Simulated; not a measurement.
# Cs2O4Cu6, r2SCAN +U: a self-consistent calculation at fixed positions

Program: an electronic-structure code (development build), plane waves with its own PAW datasets. The cell matches entry 1534985 of the Crystallography Open Database, at 0.969 times its volume per atom.

## Input

Lengths are in Å, energies in eV and positions fractional. Keys for the starting density, mixing and convergence are left out.

```yaml
crystal:
  lattice:
    - [2.59714103, 4.49837689, 0.0]
    - [7.79142309, -4.49837689, 0.0]
    - [0.0, 0.0, 5.38424438]
  atoms:
    - { symbol: Cs, position: [0.0, 0.0, 0.5] }
    - { symbol: Cs, position: [0.5, 0.5, 0.5] }
    - { symbol: O, position: [0.0, 0.3333, 0.19] }
    - { symbol: O, position: [0.5, 0.8333, 0.19] }
    - { symbol: O, position: [0.0, 0.6667, 0.81] }
    - { symbol: O, position: [0.5, 0.1667, 0.81] }
    - { symbol: Cu, position: [0.0, 0.5, 0.0] }
    - { symbol: Cu, position: [0.5, 0.0, 0.0] }
    - { symbol: Cu, position: [0.25, 0.25, 0.0] }
    - { symbol: Cu, position: [0.75, 0.75, 0.0] }
    - { symbol: Cu, position: [0.25, 0.75, 0.0] }
    - { symbol: Cu, position: [0.75, 0.25, 0.0] }
kpoints:
  mp_grid: { grid: [4, 2, 4], shift: [0.5, 0.0, 0.5] }
magnetization:
  spin_polarized: true
scf:
  occupations: { method: cold, width: 0.013 }
hamiltonian:
  pseudopotentials: { kind: paw }
  xc: r2scan
  hubbard:
    projectors: all-electron-ortho-atomic
    sites: [{ species: Cu, l: d, u_eff: 4.35 }]
basis:
  ecutwfc: 500
```

## Result

- Free energy: -53429.3489 eV per cell, -4452.4457 eV per atom (its zero depends on the PAW datasets)
- Energy extrapolated to zero smearing: -53429.3489 eV per cell
- Valence electrons: 156
- k-points at the start of the run: 8
- Spin: collinear, with every site's spin moment under 0.01 μB

Electrons near each atom are the smooth valence density's integral over a sphere (radii in Å: Cs 1.40, O 0.95, Cu 1.40). The spheres may overlap, only waves up to 11 Å⁻¹ are summed, and the values aren't ionic charges.

| Atom | Electrons |
|---|---|
| Cs 1 | 6.73 |
| Cs 2 | 6.73 |
| O 3 | 5.74 |
| O 4 | 5.74 |
| O 5 | 5.74 |
| O 6 | 5.74 |
| Cu 7 | 19.29 |
| Cu 8 | 19.29 |
| Cu 9 | 19.29 |
| Cu 10 | 19.29 |
| Cu 11 | 19.29 |
| Cu 12 | 19.29 |

Long-wave Fourier components of the smooth valence density, as its integral over the cell times exp(-iG·r), in electrons:

| h k l | d, Å | Re | Im |
|---|---|---|---|
| 0 0 1 | 5.384 | 99.6 | 0.00 |
| 0 2 0 | 4.498 | -33.5 | 0.00 |
| 1 1 0 | 4.498 | -33.5 | 0.00 |
| 1 -1 0 | 4.498 | -33.5 | 0.00 |
| 0 2 1 | 3.452 | -26.3 | 0.00 |
| 0 2 -1 | 3.452 | -57.6 | 0.00 |
| 1 1 1 | 3.452 | -57.6 | 0.00 |
| 1 1 -1 | 3.452 | -26.3 | 0.00 |
| 1 -1 1 | 3.452 | -26.3 | 0.00 |
| 1 -1 -1 | 3.452 | -57.6 | 0.00 |
| 0 0 2 | 2.692 | 75.5 | 0.00 |
| 1 3 0 | 2.597 | -7.02 | 0.00 |
| 1 -3 0 | 2.597 | -7.02 | 0.00 |
| 2 0 0 | 2.597 | -7.02 | 0.00 |

This state isn't known to be the ground state.
